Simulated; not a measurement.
# Cm4Si8, PBE: a self-consistent calculation at fixed positions

Program: an electronic-structure code (development build), plane waves with its own PAW datasets. The cell is strained, with displaced atoms. It was generated, and needn't be a real material.

## Input

Lengths are in Å, energies in eV and positions fractional. Keys for the starting density, mixing and convergence are left out.

```yaml
crystal:
  lattice:
    - [-0.07735, 8.075002, -0.0661]
    - [4.033269, -0.038675, -0.020317]
    - [2.032467, 2.056623, -6.982631]
  atoms:
    - { symbol: Cm, position: [0.028234, 0.044233, 0.008444] }
    - { symbol: Cm, position: [0.534508, 0.043114, 0.976523] }
    - { symbol: Cm, position: [0.378577, 0.206706, 0.517828] }
    - { symbol: Cm, position: [0.884806, 0.214798, 0.489476] }
    - { symbol: Si, position: [0.206155, 0.437742, 0.162787] }
    - { symbol: Si, position: [0.71384, 0.381352, 0.193507] }
    - { symbol: Si, position: [0.061391, 0.63301, 0.661558] }
    - { symbol: Si, position: [0.573482, 0.65896, 0.673375] }
    - { symbol: Si, position: [0.158646, 0.80442, 0.35396] }
    - { symbol: Si, position: [0.671518, 0.808183, 0.338671] }
    - { symbol: Si, position: [0.289902, 0.611572, 0.798595] }
    - { symbol: Si, position: [0.797924, 0.646844, 0.822696] }
kpoints:
  mp_grid: { grid: [3, 5, 3], shift: [0.5, 0.5, 0.5] }
magnetization:
  spin_polarized: false
scf:
  occupations: { method: fermi_dirac }
  lower_state_search: "off"
hamiltonian:
  pseudopotentials: { kind: paw }
  xc: pbe
basis:
  ecutwfc: 420
```

## Result

- Free energy: -69852.5537 eV per cell, -5821.0461 eV per atom (its zero depends on the PAW datasets)
- Energy extrapolated to zero smearing: -69851.4184 eV per cell
- Valence electrons: 104
- k-points at the start of the run: 23
- Spin: not polarised

Electrons near each atom are the smooth valence density's integral over a sphere (radii in Å: Cm 1.40, Si 1.40). The spheres may overlap, only waves up to 11 Å⁻¹ are summed, and the values aren't ionic charges.

| Atom | Electrons |
|---|---|
| Cm 1 | 15.55 |
| Cm 2 | 15.51 |
| Cm 3 | 15.58 |
| Cm 4 | 15.61 |
| Si 5 | 3.51 |
| Si 6 | 3.64 |
| Si 7 | 3.92 |
| Si 8 | 3.78 |
| Si 9 | 3.72 |
| Si 10 | 3.73 |
| Si 11 | 3.76 |
| Si 12 | 3.69 |

Long-wave Fourier components of the smooth valence density, as its integral over the cell times exp(-iG·r), in electrons:

| h k l | d, Å | Re | Im |
|---|---|---|---|
| 1 0 0 | 7.719 | 1.21 | 0.52 |
| 0 0 1 | 6.955 | -1.76 | 2.72 |
| 1 0 1 | 6.139 | 1.43 | -4.10 |
| 1 0 -1 | 4.546 | -1.73 | 5.30 |
| 2 0 1 | 3.894 | 13.4 | -25.4 |
| 0 1 1 | 3.884 | 12.0 | 12.0 |
| 0 1 0 | 3.862 | 22.3 | -22.6 |
| 2 0 0 | 3.860 | 18.4 | 8.74 |
| 1 -1 0 | 3.604 | -0.59 | 0.92 |
| 1 0 2 | 3.589 | -2.96 | -1.92 |
| 1 1 1 | 3.558 | -1.51 | -3.09 |
| 0 0 2 | 3.478 | 36.3 | 0.99 |
| 1 -1 -1 | 3.387 | -1.20 | 1.49 |
| 1 1 0 | 3.321 | -0.58 | 0.26 |

This state isn't known to be the ground state.
